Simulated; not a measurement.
# O8Mo2Cu2, PBE +U: a self-consistent calculation at fixed positions

Program: an electronic-structure code (development build), plane waves with its own PAW datasets. The cell is strained, with displaced atoms. It was generated, and needn't be a real material.

## Input

Lengths are in Å, energies in eV and positions fractional. Keys for the starting density, mixing and convergence are left out.

```yaml
crystal:
  lattice:
    - [4.742417, -0.005258, -0.039104]
    - [-0.22269, 4.849534, -0.105211]
    - [-0.967909, -0.061678, 5.937574]
  atoms:
    - { symbol: O, position: [0.77839, 0.579934, 0.393214] }
    - { symbol: O, position: [0.220777, 0.444973, 0.622565] }
    - { symbol: Mo, position: [0.048094, 0.261557, 0.34827] }
    - { symbol: Mo, position: [0.957189, 0.728068, 0.684972] }
    - { symbol: O, position: [0.20827, 0.962824, 0.413159] }
    - { symbol: O, position: [0.781122, 0.050326, 0.572415] }
    - { symbol: Cu, position: [0.48009, 0.230249, 0.844627] }
    - { symbol: Cu, position: [0.500768, 0.75269, 0.1576] }
    - { symbol: O, position: [0.23957, 0.428748, 0.143251] }
    - { symbol: O, position: [0.737421, 0.571527, 0.85165] }
    - { symbol: O, position: [0.709027, 0.088493, 0.106342] }
    - { symbol: O, position: [0.261008, 0.903317, 0.883759] }
kpoints:
  mp_grid: { grid: [4, 4, 3], shift: [0.5, 0.5, 0.0] }
magnetization:
  spin_polarized: true
scf:
  occupations: { method: fermi_dirac }
hamiltonian:
  pseudopotentials: { kind: paw }
  xc: pbe
  hubbard:
    projectors: all-electron-ortho-atomic
    sites:
      - { species: Cu, l: d, u_eff: 6.03 }
      - { species: Mo, l: d, u_eff: 0.97 }
basis:
  ecutwfc: 420
```

## Result

- Free energy: -27694.1069 eV per cell, -2307.8422 eV per atom (its zero depends on the PAW datasets)
- Energy extrapolated to zero smearing: -27694.1064 eV per cell
- Valence electrons: 114
- k-points at the start of the run: 24
- Spin: collinear
- Total spin moment of the cell: about 0.0 μB

Electrons near each atom are the smooth valence density's integral over a sphere (radii in Å: O 0.95, Mo 1.40, Cu 1.40). The spheres may overlap, only waves up to 11 Å⁻¹ are summed, and the values aren't ionic charges. The spin moments are the program's own, from other spheres that don't overlap.

| Atom | Electrons | Spin moment, μB |
|---|---|---|
| O 1 | 5.76 | -0.03 |
| O 2 | 5.80 | 0.02 |
| Mo 3 | 13.84 | 0.00 |
| Mo 4 | 13.92 | 0.01 |
| O 5 | 5.78 | 0.00 |
| O 6 | 5.65 | -0.01 |
| Cu 7 | 18.93 | 0.66 |
| Cu 8 | 18.85 | -0.65 |
| O 9 | 5.69 | -0.03 |
| O 10 | 5.76 | 0.03 |
| O 11 | 5.65 | 0.00 |
| O 12 | 5.75 | 0.01 |

Long-wave Fourier components of the smooth valence density, as its integral over the cell times exp(-iG·r), in electrons:

| h k l | d, Å | Re | Im |
|---|---|---|---|
| 0 0 1 | 5.927 | 5.28 | 1.33 |
| 0 1 0 | 4.848 | 0.09 | 0.60 |
| 1 0 0 | 4.668 | -10.8 | -2.30 |
| 1 0 -1 | 4.015 | -28.5 | -2.24 |
| 0 1 -1 | 3.814 | -5.85 | 1.42 |
| 0 1 1 | 3.694 | 8.90 | 1.12 |
| 1 -1 0 | 3.453 | 2.47 | -0.11 |
| 1 0 1 | 3.397 | -31.1 | -0.17 |
| 1 1 0 | 3.279 | -11.2 | 0.04 |
| 1 -1 -1 | 3.127 | -43.3 | -1.01 |
| 1 1 -1 | 3.059 | 34.0 | 3.48 |
| 0 0 2 | 2.963 | -13.4 | 2.04 |
| 1 -1 1 | 2.858 | 31.3 | -1.68 |
| 1 0 -2 | 2.720 | 1.32 | 0.03 |

This state isn't known to be the ground state.
